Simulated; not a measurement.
# Si2Ba2Zn2, PBE: a self-consistent calculation at fixed positions

Program: an electronic-structure code (development build), plane waves with its own PAW datasets. The cell is a known structure type with other elements put in, then strained and with its atoms displaced. It was generated, and needn't be a real material.

## Input

Lengths are in Å, energies in eV and positions fractional. Keys for the starting density, mixing and convergence are left out.

```yaml
crystal:
  lattice:
    - [4.557648, -0.029547, 0.022249]
    - [-2.304413, 4.037932, -0.112678]
    - [0.048197, -0.254023, 9.561599]
  atoms:
    - { symbol: Si, position: [0.379789, 0.727611, 0.244983] }
    - { symbol: Si, position: [0.623034, 0.295078, 0.761817] }
    - { symbol: Ba, position: [0.971769, 0.027004, 0.016776] }
    - { symbol: Ba, position: [0.976057, 0.033185, 0.48016] }
    - { symbol: Zn, position: [0.304991, 0.660557, 0.754915] }
    - { symbol: Zn, position: [0.676653, 0.359107, 0.257268] }
kpoints:
  mp_grid: { grid: [5, 5, 2], shift: [0.0, 0.0, 0.0] }
magnetization:
  spin_polarized: false
scf:
  occupations: { method: gaussian, width: 0.2297 }
  lower_state_search: "off"
hamiltonian:
  pseudopotentials: { kind: paw }
  xc: pbe
basis:
  ecutwfc: 420
```

## Result

- Free energy: -19810.4594 eV per cell, -3301.7432 eV per atom (its zero depends on the PAW datasets)
- Energy extrapolated to zero smearing: -19810.4356 eV per cell
- Valence electrons: 52
- k-points at the start of the run: 26
- Spin: not polarised

Electrons near each atom are the smooth valence density's integral over a sphere (radii in Å: Si 1.40, Ba 1.40, Zn 1.40). The spheres may overlap, only waves up to 11 Å⁻¹ are summed, and the values aren't ionic charges.

| Atom | Electrons |
|---|---|
| Si 1 | 3.17 |
| Si 2 | 3.05 |
| Ba 3 | 7.37 |
| Ba 4 | 7.35 |
| Zn 5 | 11.10 |
| Zn 6 | 11.18 |

Long-wave Fourier components of the smooth valence density, as the integral over the cell of the density times exp(-iG·r), in electrons:

| h k l | d, Å | Re | Im |
|---|---|---|---|
| 0 0 1 | 9.552 | 0.24 | -1.99 |
| 0 0 2 | 4.776 | -13.4 | 2.02 |
| 0 1 0 | 4.019 | -1.85 | -1.18 |
| 1 -1 0 | 3.986 | -2.35 | 2.30 |
| 1 0 0 | 3.943 | -0.35 | 1.26 |
| 0 1 -1 | 3.775 | 11.8 | 1.10 |
| 1 -1 1 | 3.723 | -12.4 | -2.21 |
| 1 0 -1 | 3.667 | -14.8 | -0.45 |
| 0 1 1 | 3.638 | -11.6 | 0.33 |
| 1 -1 -1 | 3.635 | 12.3 | 3.18 |
| 1 0 1 | 3.623 | 14.7 | -0.49 |
| 0 0 3 | 3.184 | 0.12 | -2.57 |
| 0 1 -2 | 3.156 | 17.2 | -1.39 |
| 1 -1 2 | 3.112 | 17.2 | 2.94 |

This state isn't known to be the ground state.
